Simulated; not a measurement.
# Re2Ag2O8, r2SCAN: a self-consistent calculation at fixed positions

Program: an electronic-structure code (development build), plane waves with its own PAW datasets. The cell is disordered. It was generated, and needn't be a real material.

## Input

Lengths are in Å, energies in eV and positions fractional. Keys for the starting density, mixing and convergence are left out.

```yaml
crystal:
  lattice:
    - [6.91074, 0.021598, 0.043836]
    - [0.533202, 5.867562, -0.645184]
    - [-0.340216, -0.034075, 4.684175]
  atoms:
    - { symbol: Re, position: [0.375101, 0.448157, 0.59763] }
    - { symbol: Re, position: [0.768156, 0.014895, 0.33256] }
    - { symbol: Ag, position: [0.133539, 0.685324, 0.122197] }
    - { symbol: Ag, position: [0.276215, 0.970264, 0.690649] }
    - { symbol: O, position: [0.241797, 0.13503, 0.213681] }
    - { symbol: O, position: [0.967013, 0.225262, 0.768149] }
    - { symbol: O, position: [0.781038, 0.64419, 0.957083] }
    - { symbol: O, position: [0.740533, 0.407763, 0.636343] }
    - { symbol: O, position: [0.640616, 0.912125, 0.803008] }
    - { symbol: O, position: [0.985609, 0.313596, 0.189413] }
    - { symbol: O, position: [0.834802, 0.587139, 0.365638] }
    - { symbol: O, position: [0.527054, 0.280022, 0.053886] }
kpoints:
  mp_grid: { grid: [3, 3, 4], shift: [0.0, 0.0, 0.0] }
magnetization:
  spin_polarized: false
scf:
  occupations: { method: fermi_dirac, width: 0.1106 }
  lower_state_search: "off"
hamiltonian:
  pseudopotentials: { kind: paw }
  xc: r2scan
basis:
  ecutwfc: 500
```

## Result

- Free energy: -41475.6501 eV per cell, -3456.3042 eV per atom (its zero depends on the PAW datasets)
- Energy extrapolated to zero smearing: -41475.3624 eV per cell
- Valence electrons: 116
- k-points at the start of the run: 19
- Spin: not polarised

Electrons near each atom are the smooth valence density's integral over a sphere (radii in Å: Re 1.40, Ag 1.40, O 0.95). The spheres may overlap, only waves up to 11 Å⁻¹ are summed, and the values aren't ionic charges.

| Atom | Electrons |
|---|---|
| Re 1 | 12.77 |
| Re 2 | 12.64 |
| Ag 3 | 17.78 |
| Ag 4 | 17.77 |
| O 5 | 5.28 |
| O 6 | 5.25 |
| O 7 | 5.23 |
| O 8 | 5.24 |
| O 9 | 5.28 |
| O 10 | 5.21 |
| O 11 | 5.25 |
| O 12 | 5.27 |

Long-wave Fourier components of the smooth valence density, as the integral over the cell of the density times exp(-iG·r), in electrons:

| h k l | d, Å | Re | Im |
|---|---|---|---|
| 1 0 0 | 6.871 | 6.86 | -8.96 |
| 0 1 0 | 5.861 | 3.77 | 0.39 |
| 1 1 0 | 4.659 | 1.53 | 3.57 |
| 0 0 1 | 4.654 | -0.49 | 0.41 |
| 1 -1 0 | 4.283 | -8.29 | -10.9 |
| 1 0 -1 | 3.957 | 1.26 | 15.5 |
| 0 1 -1 | 3.872 | -7.09 | 2.41 |
| 1 0 1 | 3.758 | 16.8 | -18.7 |
| 1 1 -1 | 3.531 | -28.0 | 4.08 |
| 0 1 1 | 3.454 | 0.14 | 14.3 |
| 2 0 0 | 3.435 | -26.8 | 3.26 |
| 1 -1 1 | 3.235 | -4.70 | 0.16 |
| 1 1 1 | 3.097 | 17.7 | 8.74 |
| 2 1 0 | 3.080 | -3.82 | -18.3 |

This state isn't known to be the ground state.
